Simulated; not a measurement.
# Sb2Ni2O2C2, LDA: a self-consistent calculation at fixed positions

Program: an electronic-structure code (development build), plane waves with its own PAW datasets. The cell is a known structure type with other elements put in, then strained and with its atoms displaced. It was generated, and needn't be a real material.

## Input

Lengths are in Å, energies in eV and positions fractional. Keys for the starting density, mixing and convergence are left out.

```yaml
crystal:
  lattice:
    - [3.717062, -0.02149, -0.046954]
    - [-0.02149, 3.797469, -0.007814]
    - [-0.093998, -0.015642, 7.570927]
  atoms:
    - { symbol: Sb, position: [0.263638, 0.262067, 0.145453] }
    - { symbol: Sb, position: [0.74009, 0.753598, 0.852924] }
    - { symbol: Ni, position: [0.775876, 0.241641, 0.494836], spin: 2, spin_axis: [-0.27948, 0.95825, -0.06047] }
    - { symbol: Ni, position: [0.262625, 0.757839, 0.514955], spin: 2, spin_axis: [0.57299, 0.67534, -0.46433] }
    - { symbol: O, position: [0.774985, 0.256849, 0.021352] }
    - { symbol: O, position: [0.256475, 0.741536, 0.000736] }
    - { symbol: C, position: [0.240277, 0.263507, 0.621493] }
    - { symbol: C, position: [0.763441, 0.759437, 0.376369] }
kpoints:
  mp_grid: { grid: [5, 5, 3], shift: [0.5, 0.5, 0.0] }
magnetization:
  noncollinear: true
  spin_orbit: false
scf:
  occupations: { method: fermi_dirac }
hamiltonian:
  pseudopotentials: { kind: paw }
  xc: lda
basis:
  ecutwfc: 420
```

## Result

- Free energy: -25807.4929 eV per cell, -3225.9366 eV per atom (its zero depends on the PAW datasets)
- Energy extrapolated to zero smearing: -25807.4355 eV per cell
- Valence electrons: 86
- k-points at the start of the run: 38
- Spin: spinor wavefunctions, with every site's spin moment under 0.01 μB

Electrons near each atom are the smooth valence density's integral over a sphere (radii in Å: Sb 1.40, Ni 1.38, O 0.95, C 1.06). The spheres may overlap, only waves up to 11 Å⁻¹ are summed, and the values aren't ionic charges.

| Atom | Electrons |
|---|---|
| Sb 1 | 13.18 |
| Sb 2 | 13.00 |
| Ni 3 | 17.97 |
| Ni 4 | 17.92 |
| O 5 | 5.74 |
| O 6 | 5.73 |
| C 7 | 3.49 |
| C 8 | 3.42 |

Long-wave Fourier components of the smooth valence density, as its integral over the cell times exp(-iG·r), in electrons:

| h k l | d, Å | Re | Im |
|---|---|---|---|
| 0 0 1 | 7.569 | -11.8 | 0.29 |
| 0 1 0 | 3.797 | 0.43 | 0.02 |
| 0 0 2 | 3.784 | 33.7 | -3.25 |
| 1 0 0 | 3.716 | 0.69 | -0.20 |
| 0 1 -1 | 3.400 | 11.9 | -0.50 |
| 0 1 1 | 3.388 | -16.3 | 0.61 |
| 1 0 -1 | 3.369 | 7.45 | 0.10 |
| 1 0 1 | 3.303 | -10.9 | -0.15 |
| 0 1 -2 | 2.686 | 18.1 | -1.24 |
| 1 0 -2 | 2.685 | 23.3 | -0.73 |
| 0 1 2 | 2.675 | -16.1 | 0.75 |
| 1 -1 0 | 2.671 | -13.6 | 4.82 |
| 1 1 0 | 2.641 | 13.7 | -2.50 |
| 1 0 2 | 2.619 | -19.1 | 0.10 |

This state isn't known to be the ground state.
